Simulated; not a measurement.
# Mo2LaNi2, r2SCAN: a self-consistent calculation at fixed positions

Program: an electronic-structure code (development build), plane waves with its own PAW datasets. The cell is a known structure type with other elements put in, then strained and with its atoms displaced. It was generated, and needn't be a real material.

## Input

Lengths are in Å, energies in eV and positions fractional. Keys for the starting density, mixing and convergence are left out.

```yaml
crystal:
  lattice:
    - [-0.013369, 4.256281, -0.035391]
    - [4.269818, -0.013369, -0.004674]
    - [2.133562, 2.161876, -4.925665]
  atoms:
    - { symbol: Mo, position: [0.359343, 0.335992, 0.265634] }
    - { symbol: Mo, position: [0.617005, 0.56633, 0.762271] }
    - { symbol: La, position: [0.027294, 0.987883, 0.97358] }
    - { symbol: Ni, position: [0.715453, 0.23646, 0.474131] }
    - { symbol: Ni, position: [0.219253, 0.778155, 0.482793] }
kpoints:
  mp_grid: { grid: [5, 5, 4], shift: [0.5, 0.5, 0.0] }
magnetization:
  spin_polarized: false
scf:
  occupations: { method: fermi_dirac, width: 0.0935 }
  lower_state_search: "off"
hamiltonian:
  pseudopotentials: { kind: paw }
  xc: r2scan
basis:
  ecutwfc: 500
```

## Result

- Free energy: -27888.1379 eV per cell, -5577.6276 eV per atom (its zero depends on the PAW datasets)
- Energy extrapolated to zero smearing: -27888.0468 eV per cell
- Valence electrons: 75
- k-points at the start of the run: 51
- Spin: not polarised

Electrons near each atom are the smooth valence density's integral over a sphere (radii in Å: Mo 1.40, La 1.40, Ni 1.38). The spheres may overlap, only waves up to 11 Å⁻¹ are summed, and the values aren't ionic charges.

| Atom | Electrons |
|---|---|
| Mo 1 | 13.07 |
| Mo 2 | 12.80 |
| La 3 | 8.30 |
| Ni 4 | 18.03 |
| Ni 5 | 18.07 |

Long-wave Fourier components of the smooth valence density, as its integral over the cell times exp(-iG·r), in electrons:

| h k l | d, Å | Re | Im |
|---|---|---|---|
| 0 0 1 | 4.905 | -24.9 | -3.12 |
| 1 0 1 | 3.928 | -6.98 | 0.56 |
| 0 1 1 | 3.918 | -11.5 | -1.82 |
| 0 1 0 | 3.912 | -4.10 | -4.14 |
| 1 0 0 | 3.881 | -7.97 | -2.03 |
| 1 -1 0 | 3.024 | -7.35 | -11.4 |
| 1 1 1 | 3.005 | -7.00 | -3.06 |
| 1 0 2 | 2.614 | 10.6 | -1.20 |
| 0 1 2 | 2.599 | 17.0 | 3.53 |
| 0 1 -1 | 2.593 | 8.39 | 3.52 |
| 1 -1 1 | 2.586 | 27.1 | 8.89 |
| 1 1 2 | 2.578 | 24.5 | 10.8 |
| 1 0 -1 | 2.572 | 11.6 | 0.49 |
| 1 -1 -1 | 2.562 | 26.0 | 1.90 |

This state isn't known to be the ground state.
